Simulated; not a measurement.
# Ta2Cu2N4, r2SCAN: a self-consistent calculation at fixed positions

Program: an electronic-structure code (development build), plane waves with its own PAW datasets. The cell is strained, with displaced atoms. It was generated, and needn't be a real material.

## Input

Lengths are in Å, energies in eV and positions fractional. Keys for the starting density, mixing and convergence are left out.

```yaml
crystal:
  lattice:
    - [4.721472, 2.746015, 0.002387]
    - [-1.570065, 2.739504, 0.000828]
    - [1.575269, 0.917947, 5.813611]
  atoms:
    - { symbol: Ta, position: [0.014524, 0.52268, 0.49286] }
    - { symbol: Ta, position: [0.500661, 0.051286, 0.506584] }
    - { symbol: Cu, position: [0.98749, 0.979111, 0.031223] }
    - { symbol: Cu, position: [0.499189, 0.49003, 0.98607] }
    - { symbol: "N", position: [0.377066, 0.498918, 0.355147] }
    - { symbol: "N", position: [0.858488, 0.988962, 0.351499] }
    - { symbol: "N", position: [0.111727, 0.027869, 0.655261] }
    - { symbol: "N", position: [0.613522, 0.524586, 0.63946] }
kpoints:
  mp_grid: { grid: [4, 6, 3], shift: [0.0, 0.0, 0.0] }
magnetization:
  spin_polarized: false
scf:
  occupations: { method: fermi_dirac }
  lower_state_search: "off"
hamiltonian:
  pseudopotentials: { kind: paw }
  xc: r2scan
basis:
  ecutwfc: 500
```

## Result

- Free energy: -34693.0423 eV per cell, -4336.6303 eV per atom (its zero depends on the PAW datasets)
- Energy extrapolated to zero smearing: -34693.0422 eV per cell
- Valence electrons: 84
- k-points at the start of the run: 38
- Spin: not polarised

Electrons near each atom are the smooth valence density's integral over a sphere (radii in Å: Ta 1.40, Cu 1.40, N 1.02). The spheres may overlap, only waves up to 11 Å⁻¹ are summed, and the values aren't ionic charges.

| Atom | Electrons |
|---|---|
| Ta 1 | 12.00 |
| Ta 2 | 12.35 |
| Cu 3 | 18.57 |
| Cu 4 | 18.37 |
| N 5 | 5.27 |
| N 6 | 5.28 |
| N 7 | 5.16 |
| N 8 | 5.27 |

Long-wave Fourier components of the smooth valence density, as its integral over the cell times exp(-iG·r), in electrons:

| h k l | d, Å | Re | Im |
|---|---|---|---|
| 0 0 1 | 5.813 | 2.65 | -1.89 |
| 1 0 0 | 5.211 | -0.46 | 0.79 |
| 1 0 1 | 4.630 | 0.96 | -3.43 |
| 1 0 -1 | 3.406 | -0.38 | 5.94 |
| 0 1 0 | 3.158 | -0.41 | -0.06 |
| 1 0 2 | 2.941 | -1.08 | -6.52 |
| 0 0 2 | 2.906 | 36.2 | -2.92 |
| 0 1 1 | 2.775 | 1.06 | -1.46 |
| 0 1 -1 | 2.774 | -0.57 | 5.18 |
| 1 1 0 | 2.708 | 24.7 | 7.02 |
| 2 0 1 | 2.698 | 26.2 | 3.15 |
| 1 -1 0 | 2.693 | 26.5 | -2.33 |
| 1 1 1 | 2.616 | 40.2 | -0.71 |
| 2 0 0 | 2.605 | 38.1 | 1.24 |

This state isn't known to be the ground state.
